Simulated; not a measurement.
# Rh4Sm2, PBE: a self-consistent calculation at fixed positions

Program: an electronic-structure code (development build), plane waves with its own PAW datasets. The cell is a known structure type with other elements put in, then strained and with its atoms displaced. It was generated, and needn't be a real material.

## Input

Lengths are in Å, energies in eV and positions fractional. Keys for the starting density, mixing and convergence are left out.

```yaml
crystal:
  lattice:
    - [0.006153, 3.673909, 3.676371]
    - [3.681505, -0.003786, 3.68631]
    - [3.677638, 3.679982, 8.0e-05]
  atoms:
    - { symbol: Rh, position: [0.609404, 0.608188, 0.636682] }
    - { symbol: Rh, position: [0.129273, 0.617606, 0.629334] }
    - { symbol: Rh, position: [0.632781, 0.613445, 0.144444] }
    - { symbol: Rh, position: [0.610354, 0.13158, 0.626536] }
    - { symbol: Sm, position: [0.00912, 0.979662, 0.021737] }
    - { symbol: Sm, position: [0.249289, 0.245513, 0.241549] }
kpoints:
  mp_grid: { grid: [4, 4, 4], shift: [0.5, 0.0, 0.0] }
magnetization:
  spin_polarized: false
scf:
  occupations: { method: fermi_dirac }
  lower_state_search: "off"
hamiltonian:
  pseudopotentials: { kind: paw }
  xc: pbe
basis:
  ecutwfc: 420
```

## Result

- Free energy: -42095.3334 eV per cell, -7015.8889 eV per atom (its zero depends on the PAW datasets)
- Energy extrapolated to zero smearing: -42094.6719 eV per cell
- Valence electrons: 100
- k-points at the start of the run: 32
- Spin: not polarised

Electrons near each atom are the smooth valence density's integral over a sphere (radii in Å: Rh 1.40, Sm 1.40). The spheres may overlap, only waves up to 11 Å⁻¹ are summed, and the values aren't ionic charges.

| Atom | Electrons |
|---|---|
| Rh 1 | 16.58 |
| Rh 2 | 16.58 |
| Rh 3 | 16.58 |
| Rh 4 | 16.57 |
| Sm 5 | 13.93 |
| Sm 6 | 13.95 |

Long-wave Fourier components of the smooth valence density, as its integral over the cell times exp(-iG·r), in electrons:

| h k l | d, Å | Re | Im |
|---|---|---|---|
| 0 1 0 | 4.255 | -9.70 | 6.37 |
| 1 1 1 | 4.249 | -10.4 | -6.48 |
| 0 0 1 | 4.249 | -7.14 | 5.89 |
| 1 0 0 | 4.239 | -8.95 | 5.16 |
| 1 1 0 | 3.681 | 1.91 | 0.64 |
| 1 0 1 | 3.679 | 3.93 | -2.76 |
| 0 1 1 | 3.676 | 1.91 | -0.96 |
| 0 1 -1 | 2.606 | 14.5 | 2.59 |
| 1 2 1 | 2.605 | 14.9 | -0.78 |
| 1 1 2 | 2.601 | 14.7 | 1.03 |
| 1 -1 0 | 2.600 | 14.6 | -3.31 |
| 2 1 1 | 2.599 | 14.6 | -2.18 |
| 1 0 -1 | 2.598 | 14.5 | 2.08 |
| 1 2 0 | 2.223 | 14.3 | 19.8 |

This state isn't known to be the ground state.
